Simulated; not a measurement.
# H4O4Pb3Br4, a composed functional: a self-consistent calculation at fixed positions

Program: an electronic-structure code (development build), plane waves with its own PAW datasets. The cell is a crystal's, with a point defect. It was generated, and needn't be a real material.

## Input

Lengths are in Å, energies in eV and positions fractional. Keys for the starting density, mixing and convergence are left out.

```yaml
crystal:
  lattice:
    - [7.32327, -0.005189, 0.00632]
    - [-0.00287, 4.046646, -0.0132]
    - [0.008569, -0.032357, 9.953968]
  atoms:
    - { symbol: H, position: [0.293893, 0.247315, 0.377366] }
    - { symbol: H, position: [0.201272, 0.755862, 0.8865] }
    - { symbol: H, position: [0.812697, 0.252035, 0.114774] }
    - { symbol: H, position: [0.699866, 0.721428, 0.611989] }
    - { symbol: O, position: [0.372437, 0.257618, 0.464308] }
    - { symbol: O, position: [0.112528, 0.771163, 0.962858] }
    - { symbol: O, position: [0.887553, 0.256643, 0.043878] }
    - { symbol: O, position: [0.628727, 0.736331, 0.533443] }
    - { symbol: Pb, position: [0.313742, 0.742896, 0.582883] }
    - { symbol: Pb, position: [0.694952, 0.228866, 0.412866] }
    - { symbol: Pb, position: [0.80443, 0.772658, 0.90807] }
    - { symbol: Br, position: [0.055589, 0.735503, 0.315751] }
    - { symbol: Br, position: [0.440388, 0.249331, 0.828039] }
    - { symbol: Br, position: [0.543134, 0.730933, 0.189749] }
    - { symbol: Br, position: [0.954774, 0.235843, 0.683482] }
kpoints:
  mp_grid: { grid: [3, 5, 2], shift: [0.5, 0.5, 0.5] }
magnetization:
  spin_polarized: false
scf:
  occupations: { method: fermi_dirac, width: 0.0167 }
  lower_state_search: "off"
hamiltonian:
  pseudopotentials: { kind: paw }
  xc: { exchange: { pbe: 0.23, slater: 0.77 }, correlation: pbe }
total_charge: -1
basis:
  ecutwfc: 420
```

## Result

- Free energy: -47793.5283 eV per cell, -3186.2352 eV per atom (its zero depends on the PAW datasets)
- Energy extrapolated to zero smearing: -47793.5223 eV per cell
- Valence electrons: 99
- k-points at the start of the run: 15
- Spin: not polarised

Electrons near each atom are the smooth valence density's integral over a sphere (radii in Å: H 0.66, O 0.95, Pb 1.40, Br 1.40). The spheres may overlap, only waves up to 11 Å⁻¹ are summed, and the values aren't ionic charges.

| Atom | Electrons |
|---|---|
| H 1 | 0.85 |
| H 2 | 0.96 |
| H 3 | 1.27 |
| H 4 | 1.11 |
| O 5 | 5.73 |
| O 6 | 5.60 |
| O 7 | 5.74 |
| O 8 | 5.82 |
| Pb 9 | 11.89 |
| Pb 10 | 11.87 |
| Pb 11 | 11.83 |
| Br 12 | 5.97 |
| Br 13 | 5.97 |
| Br 14 | 5.99 |
| Br 15 | 6.02 |

Long-wave Fourier components of the smooth valence density, as its integral over the cell times exp(-iG·r), in electrons:

| h k l | d, Å | Re | Im |
|---|---|---|---|
| 0 0 1 | 9.954 | -11.2 | 6.00 |
| 1 0 0 | 7.323 | -3.79 | 10.7 |
| 1 0 1 | 5.904 | 23.3 | 10.7 |
| 1 0 -1 | 5.894 | 13.2 | 6.31 |
| 0 0 2 | 4.977 | 20.9 | 10.4 |
| 1 0 2 | 4.120 | -12.9 | 5.79 |
| 1 0 -2 | 4.113 | 9.17 | 1.18 |
| 0 1 0 | 4.047 | 1.35 | 9.33 |
| 0 1 -1 | 3.757 | 7.19 | 5.65 |
| 0 1 1 | 3.740 | -4.41 | 7.87 |
| 2 0 0 | 3.662 | -8.23 | 6.39 |
| 1 -1 0 | 3.544 | -5.78 | -0.28 |
| 1 1 0 | 3.540 | 8.58 | 3.91 |
| 2 0 1 | 3.438 | -3.98 | 0.90 |

This state isn't known to be the ground state.
